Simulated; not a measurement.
# Ca2Cu4O6, PBEsol +U: a self-consistent calculation at fixed positions

Program: an electronic-structure code (development build), plane waves with its own PAW datasets. The cell is strained, with displaced atoms. It was generated, and needn't be a real material.

## Input

Lengths are in Å, energies in eV and positions fractional. Keys for the starting density, mixing and convergence are left out.

```yaml
crystal:
  lattice:
    - [10.079365, -0.054649, -0.008937]
    - [-0.022803, 4.198001, -0.011668]
    - [-0.003149, -0.009851, 3.555929]
  atoms:
    - { symbol: Ca, position: [0.251484, 0.24361, 0.355663] }
    - { symbol: Ca, position: [0.744828, 0.757967, 0.66895] }
    - { symbol: Cu, position: [0.082179, 0.747885, 0.825465] }
    - { symbol: Cu, position: [0.418279, 0.737566, 0.841352] }
    - { symbol: Cu, position: [0.588463, 0.239541, 0.142096] }
    - { symbol: Cu, position: [0.910444, 0.261244, 0.132505] }
    - { symbol: O, position: [0.077196, 0.255964, 0.872793] }
    - { symbol: O, position: [0.417397, 0.245924, 0.865228] }
    - { symbol: O, position: [0.573067, 0.771743, 0.140586] }
    - { symbol: O, position: [0.918693, 0.757683, 0.127919] }
    - { symbol: O, position: [0.251436, 0.718182, 0.575828] }
    - { symbol: O, position: [0.75173, 0.244832, 0.413891] }
kpoints:
  mp_grid: { grid: [2, 4, 5], shift: [0.0, 0.5, 0.0] }
magnetization:
  spin_polarized: false
scf:
  occupations: { method: fermi_dirac }
  lower_state_search: "off"
hamiltonian:
  pseudopotentials: { kind: paw }
  xc: pbesol
  hubbard:
    projectors: all-electron-ortho-atomic
    sites: [{ species: Cu, l: d, u_eff: 2.05 }]
basis:
  ecutwfc: 420
```

## Result

- Free energy: -33306.7543 eV per cell, -2775.5629 eV per atom (its zero depends on the PAW datasets)
- Energy extrapolated to zero smearing: -33306.7244 eV per cell
- Valence electrons: 132
- k-points at the start of the run: 20
- Spin: not polarised

Electrons near each atom are the smooth valence density's integral over a sphere (radii in Å: Ca 1.40, Cu 1.40, O 0.95). The spheres may overlap, only waves up to 11 Å⁻¹ are summed, and the values aren't ionic charges.

| Atom | Electrons |
|---|---|
| Ca 1 | 8.70 |
| Ca 2 | 8.64 |
| Cu 3 | 18.79 |
| Cu 4 | 18.93 |
| Cu 5 | 18.90 |
| Cu 6 | 18.95 |
| O 7 | 5.57 |
| O 8 | 5.57 |
| O 9 | 5.58 |
| O 10 | 5.56 |
| O 11 | 5.66 |
| O 12 | 5.65 |

Eigenvalues of the Hubbard occupation matrices (for one spin):

- Cu 3 3d: 0.78 0.98 0.99 1.00 1.00
- Cu 4 3d: 0.77 0.97 0.99 1.00 1.00
- Cu 5 3d: 0.78 0.97 0.99 1.00 1.00
- Cu 6 3d: 0.77 0.97 0.99 1.00 1.00

Long-wave Fourier components of the smooth valence density, as its integral over the cell times exp(-iG·r), in electrons:

| h k l | d, Å | Re | Im |
|---|---|---|---|
| 1 0 0 | 10.079 | -0.51 | 1.20 |
| 2 0 0 | 5.040 | 17.9 | 0.44 |
| 0 1 0 | 4.198 | -0.90 | -0.14 |
| 1 -1 0 | 3.890 | -21.1 | 2.71 |
| 1 1 0 | 3.860 | 17.8 | 2.03 |
| 0 0 1 | 3.556 | 33.0 | 3.39 |
| 3 0 0 | 3.360 | 0.06 | -0.19 |
| 1 0 -1 | 3.355 | -26.3 | 2.56 |
| 1 0 1 | 3.351 | 26.1 | 5.04 |
| 2 -1 0 | 3.243 | -0.57 | -5.43 |
| 2 1 0 | 3.208 | 0.54 | -0.07 |
| 2 0 -1 | 2.908 | 35.2 | -0.78 |
| 2 0 1 | 2.903 | 35.9 | 4.76 |
| 0 1 -1 | 2.721 | 45.2 | -1.61 |

This state isn't known to be the ground state.
